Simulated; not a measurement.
# Li3BrPAg4Zn4, PBE: a self-consistent calculation at fixed positions

Program: an electronic-structure code (development build), plane waves with its own PAW datasets. The cell is a stack of two films. It was generated, and needn't be a real material.

## Input

Lengths are in Å, energies in eV and positions fractional. Keys for the starting density, mixing and convergence are left out.

```yaml
crystal:
  lattice:
    - [3.673021, 0.001231, -0.010992]
    - [0.001449, 4.489816, -0.118337]
    - [-0.039078, -0.357383, 12.88403]
  atoms:
    - { symbol: Li, position: [0.999266, 0.888395, 0.089662] }
    - { symbol: Li, position: [0.482419, 0.902359, 0.265757] }
    - { symbol: Li, position: [0.004953, 0.392248, 0.270554] }
    - { symbol: Br, position: [0.48249, 0.395039, 0.091269] }
    - { symbol: P, position: [0.995303, 0.887302, 0.26791] }
    - { symbol: Ag, position: [0.823131, 0.924772, 0.433018] }
    - { symbol: Ag, position: [0.820232, 0.420696, 0.584352] }
    - { symbol: Ag, position: [0.849154, 0.920868, 0.73197] }
    - { symbol: Ag, position: [0.831763, 0.417313, 0.883816] }
    - { symbol: Zn, position: [0.327309, 0.410741, 0.440603] }
    - { symbol: Zn, position: [0.319391, 0.913667, 0.586536] }
    - { symbol: Zn, position: [0.331271, 0.426106, 0.730112] }
    - { symbol: Zn, position: [0.330288, 0.920888, 0.881544] }
kpoints:
  mp_grid: { grid: [5, 4, 2], shift: [0.0, 0.5, 0.5] }
magnetization:
  spin_polarized: false
scf:
  occupations: { method: fermi_dirac, width: 0.1037 }
  lower_state_search: "off"
hamiltonian:
  pseudopotentials: { kind: paw }
  xc: pbe
basis:
  ecutwfc: 420
```

## Result

- Free energy: -47790.9970 eV per cell, -3676.2305 eV per atom (its zero depends on the PAW datasets)
- Energy extrapolated to zero smearing: -47790.9321 eV per cell
- Valence electrons: 145
- k-points at the start of the run: 20
- Spin: not polarised

Electrons near each atom are the smooth valence density's integral over a sphere (radii in Å: Li 1.40, Br 1.40, P 1.39, Ag 1.40, Zn 1.40). The spheres may overlap, only waves up to 11 Å⁻¹ are summed, and the values aren't ionic charges.

| Atom | Electrons |
|---|---|
| Li 1 | 2.65 |
| Li 2 | 4.31 |
| Li 3 | 3.14 |
| Br 4 | 6.04 |
| P 5 | 5.14 |
| Ag 6 | 18.30 |
| Ag 7 | 18.20 |
| Ag 8 | 18.17 |
| Ag 9 | 18.00 |
| Zn 10 | 11.15 |
| Zn 11 | 11.26 |
| Zn 12 | 11.25 |
| Zn 13 | 11.10 |

Long-wave Fourier components of the smooth valence density, as its integral over the cell times exp(-iG·r), in electrons:

| h k l | d, Å | Re | Im |
|---|---|---|---|
| 0 0 1 | 12.870 | -28.1 | 38.2 |
| 0 0 2 | 6.435 | 2.72 | 11.5 |
| 0 1 0 | 4.485 | 0.91 | 0.10 |
| 0 1 -1 | 4.308 | -8.45 | 1.49 |
| 0 0 3 | 4.290 | -12.8 | -0.97 |
| 0 1 1 | 4.166 | -3.79 | -8.08 |
| 0 1 -2 | 3.776 | -6.18 | -10.7 |
| 1 0 0 | 3.673 | 11.4 | 16.3 |
| 0 1 2 | 3.590 | -8.61 | -0.66 |
| 1 0 -1 | 3.538 | 2.71 | -8.94 |
| 1 0 1 | 3.526 | -10.2 | -1.43 |
| 0 0 4 | 3.217 | -12.5 | 11.1 |
| 1 0 -2 | 3.198 | 0.09 | -1.26 |
| 0 1 -3 | 3.187 | -2.12 | 15.5 |

This state isn't known to be the ground state.
